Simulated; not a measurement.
# PdLi2F2, PBE: a self-consistent calculation at fixed positions

Program: an electronic-structure code (development build), plane waves with its own PAW datasets. The cell is a known structure type with other elements put in, then strained and with its atoms displaced. It was generated, and needn't be a real material.

## Input

Lengths are in Å, energies in eV and positions fractional. Keys for the starting density, mixing and convergence are left out.

```yaml
crystal:
  lattice:
    - [-0.006282, 3.091508, -0.021359]
    - [3.856334, -0.007897, -0.007782]
    - [1.934758, 1.575384, -4.821651]
  atoms:
    - { symbol: Pd, position: [0.99324, 0.009328, 0.989748] }
    - { symbol: Li, position: [0.291069, 0.268252, 0.46118] }
    - { symbol: Li, position: [0.747666, 0.742843, 0.539245] }
    - { symbol: F, position: [0.65413, 0.136835, 0.729122] }
    - { symbol: F, position: [0.41492, 0.884506, 0.268998] }
kpoints:
  mp_grid: { grid: [6, 5, 4], shift: [0.5, 0.0, 0.0] }
magnetization:
  spin_polarized: false
scf:
  occupations: { method: fermi_dirac }
  lower_state_search: "off"
hamiltonian:
  pseudopotentials: { kind: paw }
  xc: pbe
basis:
  ecutwfc: 420
```

## Result

- Free energy: -8997.8566 eV per cell, -1799.5713 eV per atom (its zero depends on the PAW datasets)
- Energy extrapolated to zero smearing: -8997.8280 eV per cell
- Valence electrons: 38
- k-points at the start of the run: 60
- Spin: not polarised

Electrons near each atom are the smooth valence density's integral over a sphere (radii in Å: Pd 1.40, Li 1.40, F 0.96). The spheres may overlap, only waves up to 11 Å⁻¹ are summed, and the values aren't ionic charges.

| Atom | Electrons |
|---|---|
| Pd 1 | 17.83 |
| Li 2 | 3.18 |
| Li 3 | 3.16 |
| F 4 | 6.82 |
| F 5 | 6.80 |

Long-wave Fourier components of the smooth valence density, as its integral over the cell times exp(-iG·r), in electrons:

| h k l | d, Å | Re | Im |
|---|---|---|---|
| 0 0 1 | 4.807 | 9.04 | 0.96 |
| 0 1 1 | 3.584 | 19.7 | -0.35 |
| 0 1 0 | 3.574 | 20.9 | -1.29 |
| 1 0 1 | 2.955 | 5.11 | 2.58 |
| 1 0 0 | 2.931 | 3.54 | 2.18 |
| 0 1 2 | 2.470 | 2.71 | 1.09 |
| 0 1 -1 | 2.460 | 2.96 | -0.66 |
| 1 -1 0 | 2.417 | 3.48 | 2.07 |
| 1 1 1 | 2.407 | 3.82 | 2.49 |
| 0 0 2 | 2.403 | 3.23 | 1.10 |
| 1 0 2 | 2.240 | 17.4 | -0.20 |
| 1 0 -1 | 2.209 | 16.5 | -1.84 |
| 1 -1 1 | 2.167 | 6.68 | 1.44 |
| 1 1 2 | 2.164 | 7.68 | 0.77 |

This state isn't known to be the ground state.
